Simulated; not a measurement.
# Br8SbI3, a composed functional: a self-consistent calculation at fixed positions

Program: an electronic-structure code (development build), plane waves with its own PAW datasets. The cell is a known structure type with other elements put in, at an estimated volume, with no exact symmetry. It was generated, and needn't be a real material.

## Input

Lengths are in Å, energies in eV and positions fractional. Keys for the starting density, mixing and convergence are left out.

```yaml
crystal:
  lattice:
    - [7.21255791, -0.20564126, -0.05617254]
    - [0.85548865, 7.20755066, -0.20960122]
    - [0.92569593, -0.1670119, 7.60265742]
  atoms:
    - { symbol: Br, position: [0.482635, 0.230668, 0.908438] }
    - { symbol: Br, position: [0.523425, 0.741106, 0.076914] }
    - { symbol: Br, position: [0.822681, 0.179054, 0.456275] }
    - { symbol: Br, position: [0.159211, 0.76228, 0.493524] }
    - { symbol: Br, position: [0.736442, 0.684246, 0.43594] }
    - { symbol: Br, position: [0.257857, 0.29256, 0.578459] }
    - { symbol: Sb, position: [0.98966, 0.483809, 0.518897] }
    - { symbol: I, position: [0.967136, 0.005127, 0.003233] }
    - { symbol: I, position: [0.677153, 0.178133, 0.131896] }
    - { symbol: I, position: [0.33803, 0.775421, 0.839503] }
    - { symbol: Br, position: [0.129519, 0.467572, 0.191072] }
    - { symbol: Br, position: [0.872563, 0.553643, 0.779825] }
kpoints:
  mp_grid: { grid: [3, 3, 3], shift: [0.5, 0.5, 0.5] }
magnetization:
  spin_polarized: false
scf:
  occupations: { method: fermi_dirac }
  lower_state_search: "off"
hamiltonian:
  pseudopotentials: { kind: paw }
  xc: { exchange: r2scan, correlation: pbe }
basis:
  ecutwfc: 500
```

## Result

- Free energy: -51419.9377 eV per cell, -4284.9948 eV per atom (its zero depends on the PAW datasets)
- Energy extrapolated to zero smearing: -51419.9376 eV per cell
- Valence electrons: 122
- k-points at the start of the run: 14
- Spin: not polarised

Electrons near each atom are the smooth valence density's integral over a sphere (radii in Å: Br 1.40, Sb 1.40, I 1.40). The spheres may overlap, only waves up to 11 Å⁻¹ are summed, and the values aren't ionic charges.

| Atom | Electrons |
|---|---|
| Br 1 | 6.20 |
| Br 2 | 6.17 |
| Br 3 | 6.14 |
| Br 4 | 6.21 |
| Br 5 | 6.25 |
| Br 6 | 6.21 |
| Sb 7 | 13.62 |
| I 8 | 15.18 |
| I 9 | 15.24 |
| I 10 | 15.08 |
| Br 11 | 6.14 |
| Br 12 | 6.50 |

Long-wave Fourier components of the smooth valence density, as its integral over the cell times exp(-iG·r), in electrons:

| h k l | d, Å | Re | Im |
|---|---|---|---|
| 0 0 1 | 7.603 | 11.5 | 2.29 |
| 0 1 0 | 7.224 | -1.10 | 0.72 |
| 1 0 0 | 7.137 | 15.0 | 5.01 |
| 1 0 1 | 5.538 | 0.38 | 1.79 |
| 0 1 -1 | 5.364 | 44.3 | 3.39 |
| 1 1 0 | 5.335 | 10.6 | 4.37 |
| 0 1 1 | 5.119 | 14.0 | -4.97 |
| 1 0 -1 | 4.923 | -34.6 | 4.73 |
| 1 -1 0 | 4.853 | -25.4 | 8.82 |
| 1 1 1 | 4.481 | 43.4 | 3.45 |
| 1 -1 1 | 4.314 | 14.1 | 4.84 |
| 1 1 -1 | 4.262 | 16.1 | 6.99 |
| 1 -1 -1 | 3.899 | -0.74 | 6.42 |
| 0 0 2 | 3.801 | 25.2 | -3.00 |

This state isn't known to be the ground state.
